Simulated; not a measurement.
# Ag2Se4Al2, r2SCAN50: a self-consistent calculation at fixed positions

Program: an electronic-structure code (development build), plane waves with its own PAW datasets. The cell matches entry 1509160 of the Crystallography Open Database, at 0.974 times its volume per atom.

## Input

Lengths are in Å, energies in eV and positions fractional. Keys for the starting density, mixing and convergence are left out.

```yaml
crystal:
  lattice:
    - [0.0, 5.902942, 0.0]
    - [5.902942, 0.0, 0.0]
    - [2.951471, 2.951471, -5.327117]
  atoms:
    - { symbol: Ag, position: [0.0, 0.0, 0.0] }
    - { symbol: Ag, position: [0.75, 0.25, 0.5] }
    - { symbol: Se, position: [0.375, 0.395, 0.75] }
    - { symbol: Se, position: [0.605, 0.125, 0.25] }
    - { symbol: Se, position: [0.875, 0.855, 0.75] }
    - { symbol: Se, position: [0.145, 0.625, 0.25] }
    - { symbol: Al, position: [0.5, 0.5, 0.0] }
    - { symbol: Al, position: [0.25, 0.75, 0.5] }
kpoints:
  mp_grid: { grid: [2, 2, 2], shift: [0, 0, 0] }
magnetization:
  spin_polarized: false
scf:
  occupations: { method: fermi_dirac, width: 0.032 }
hamiltonian:
  pseudopotentials: { kind: paw }
  xc: r2scan50
basis:
  ecutwfc: 500
```

## Result

The hybrid ran on the mesh above. Its free energy and density were then corrected to a 4×4×4 mesh, by adding the change that an r2SCAN run showed between the two meshes.

- Free energy: -38199.7104 eV per cell, -4774.9638 eV per atom (its zero depends on the PAW datasets)
- Valence electrons: 108
- k-points at the start of the run: 4
- Spin: not polarised

Electrons near each atom are the smooth valence density's integral over a sphere (radii in Å: Ag 1.40, Se 1.40, Al 1.40). The spheres may overlap, only waves up to 11 Å⁻¹ are summed, and the values aren't ionic charges.

| Atom | Electrons |
|---|---|
| Ag 1 | 18.25 |
| Ag 2 | 18.25 |
| Se 3 | 15.27 |
| Se 4 | 15.27 |
| Se 5 | 15.27 |
| Se 6 | 15.27 |
| Al 7 | 2.19 |
| Al 8 | 2.19 |

Long-wave Fourier components of the smooth valence density, as its integral over the cell times exp(-iG·r), in electrons:

| h k l | d, Å | Re | Im |
|---|---|---|---|
| 0 1 0 | 5.163 | 12.3 | -12.3 |
| 0 1 1 | 5.163 | 12.3 | 12.3 |
| 1 0 0 | 5.163 | 12.3 | 12.3 |
| 1 0 1 | 5.163 | 12.3 | -12.3 |
| 1 1 0 | 3.286 | 28.1 | 45.9 |
| 1 1 2 | 3.286 | 28.1 | -45.9 |
| 1 -1 1 | 3.286 | 28.1 | 45.9 |
| 1 -1 -1 | 3.286 | 28.1 | -45.9 |
| 0 1 2 | 3.043 | 14.4 | -14.4 |
| 0 1 -1 | 3.043 | 14.4 | 14.4 |
| 1 0 2 | 3.043 | 14.4 | 14.4 |
| 1 0 -1 | 3.043 | 14.4 | -14.4 |
| 0 2 1 | 2.951 | -16.6 | 0.00 |
| 2 0 1 | 2.951 | -16.6 | 0.00 |

This state isn't known to be the ground state.
